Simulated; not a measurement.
# KF, PBEsol: a self-consistent calculation at fixed positions

Program: an electronic-structure code (development build), plane waves with its own PAW datasets. The cell is strained, with displaced atoms. It was generated, and needn't be a real material.

## Input

Lengths are in Å, energies in eV and positions fractional. Keys for the starting density, mixing and convergence are left out.

```yaml
crystal:
  lattice:
    - [0.010088, 2.646104, 2.742918]
    - [2.729525, -0.01036, 2.763366]
    - [2.741334, 2.678361, -0.022169]
  atoms:
    - { symbol: K, position: [0.998738, 0.015478, 0.966133] }
    - { symbol: F, position: [0.507475, 0.475761, 0.536141] }
kpoints:
  mp_grid: { grid: [6, 6, 6], shift: [0.5, 0.0, 0.0] }
magnetization:
  spin_polarized: false
scf:
  occupations: { method: fermi_dirac }
  lower_state_search: "off"
hamiltonian:
  pseudopotentials: { kind: paw }
  xc: pbesol
basis:
  ecutwfc: 420
```

## Result

- Free energy: -2319.0417 eV per cell, -1159.5209 eV per atom (its zero depends on the PAW datasets)
- Energy extrapolated to zero smearing: -2319.0417 eV per cell
- Valence electrons: 16
- k-points at the start of the run: 108
- Spin: not polarised

Electrons near each atom are the smooth valence density's integral over a sphere (radii in Å: K 1.40, F 0.96). The spheres may overlap, only waves up to 11 Å⁻¹ are summed, and the values aren't ionic charges.

| Atom | Electrons |
|---|---|
| K 1 | 7.87 |
| F 2 | 6.67 |

Long-wave Fourier components of the smooth valence density, as its integral over the cell times exp(-iG·r), in electrons:

| h k l | d, Å | Re | Im |
|---|---|---|---|
| 0 0 1 | 3.166 | -0.40 | 2.41 |
| 0 1 0 | 3.148 | -0.40 | -1.38 |
| 1 1 1 | 3.132 | -0.44 | 1.34 |
| 1 0 0 | 3.116 | -0.44 | 0.30 |
| 1 1 0 | 2.764 | 9.96 | 0.14 |
| 0 1 1 | 2.730 | 9.86 | 0.14 |
| 1 0 1 | 2.667 | 9.40 | -0.43 |
| 1 0 -1 | 1.943 | 6.47 | 0.12 |
| 1 2 1 | 1.942 | 6.58 | 0.19 |
| 0 1 -1 | 1.935 | 6.14 | 0.58 |
| 1 1 2 | 1.916 | 6.07 | -0.41 |
| 2 1 1 | 1.904 | 6.30 | -0.28 |
| 1 -1 0 | 1.900 | 6.27 | -0.47 |
| 1 1 -1 | 1.668 | -1.09 | -1.58 |

This state isn't known to be the ground state.
